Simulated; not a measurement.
# NaF11Zr2PdSi, r2SCAN: a self-consistent calculation at fixed positions

Program: an electronic-structure code (development build), plane waves with its own PAW datasets. The cell is a crystal's, with a point defect. It was generated, and needn't be a real material.

## Input

Lengths are in Å, energies in eV and positions fractional. Keys for the starting density, mixing and convergence are left out.

```yaml
crystal:
  lattice:
    - [5.942735, -1.834852, 5.147166]
    - [-0.727872, 5.81435, 0.095103]
    - [-2.303746, -1.979088, 5.148526]
  atoms:
    - { symbol: Na, position: [0.001705, 0.001785, 0.995228] }
    - { symbol: F, position: [0.358522, 0.741739, 0.253161] }
    - { symbol: F, position: [0.659418, 0.250406, 0.728074] }
    - { symbol: F, position: [0.492273, 0.497313, 0.504862] }
    - { symbol: F, position: [0.697433, 0.192625, 0.216422] }
    - { symbol: F, position: [0.288646, 0.789432, 0.780636] }
    - { symbol: Zr, position: [0.226065, 0.492651, 0.494764] }
    - { symbol: Zr, position: [0.774097, 0.510186, 0.483318] }
    - { symbol: Pd, position: [0.510764, 0.99637, 0.996684] }
    - { symbol: F, position: [0.003531, 0.345973, 0.344059] }
    - { symbol: F, position: [0.001659, 0.677925, 0.664152] }
    - { symbol: F, position: [0.284185, 0.217341, 0.204253] }
    - { symbol: F, position: [0.689222, 0.782021, 0.812431] }
    - { symbol: F, position: [0.114931, 0.264317, 0.736457] }
    - { symbol: F, position: [0.889159, 0.739501, 0.253948] }
    - { symbol: Si, position: [0.386789, 0.153569, 0.672818] }
kpoints:
  mp_grid: { grid: [3, 4, 3], shift: [0.0, 0.0, 0.5] }
magnetization:
  spin_polarized: false
scf:
  occupations: { method: fermi_dirac }
  lower_state_search: "off"
hamiltonian:
  pseudopotentials: { kind: paw }
  xc: r2scan
basis:
  ecutwfc: 500
```

## Result

- Free energy: -26423.7992 eV per cell, -1651.4875 eV per atom (its zero depends on the PAW datasets)
- Energy extrapolated to zero smearing: -26423.6775 eV per cell
- Valence electrons: 132
- k-points at the start of the run: 19
- Spin: not polarised

Electrons near each atom are the smooth valence density's integral over a sphere (radii in Å: Na 1.40, F 0.96, Zr 1.40, Pd 1.40, Si 1.40). The spheres may overlap, only waves up to 11 Å⁻¹ are summed, and the values aren't ionic charges.

| Atom | Electrons |
|---|---|
| Na 1 | 8.27 |
| F 2 | 6.72 |
| F 3 | 6.72 |
| F 4 | 6.76 |
| F 5 | 6.72 |
| F 6 | 6.73 |
| Zr 7 | 10.06 |
| Zr 8 | 9.91 |
| Pd 9 | 17.16 |
| F 10 | 6.78 |
| F 11 | 6.75 |
| F 12 | 6.73 |
| F 13 | 6.73 |
| F 14 | 6.75 |
| F 15 | 6.75 |
| Si 16 | 2.72 |

Long-wave Fourier components of the smooth valence density, as its integral over the cell times exp(-iG·r), in electrons:

| h k l | d, Å | Re | Im |
|---|---|---|---|
| 1 0 0 | 7.372 | -6.22 | -1.71 |
| 0 0 1 | 5.527 | -3.83 | 1.51 |
| 0 1 0 | 5.486 | -0.91 | -0.97 |
| 1 0 1 | 5.179 | -11.5 | 0.65 |
| 1 -1 0 | 5.009 | -13.0 | 0.80 |
| 1 -1 1 | 4.623 | -4.55 | 2.38 |
| 0 1 -1 | 4.303 | 54.1 | 0.19 |
| 1 1 0 | 3.971 | -12.0 | 1.82 |
| 1 0 -1 | 3.922 | -10.5 | 3.19 |
| 2 0 0 | 3.686 | 3.38 | -2.30 |
| 2 -1 1 | 3.619 | 2.13 | -5.51 |
| 0 1 1 | 3.582 | 37.8 | 4.23 |
| 2 0 1 | 3.566 | 37.3 | -1.98 |
| 2 -1 0 | 3.465 | 37.3 | -4.79 |

This state isn't known to be the ground state.
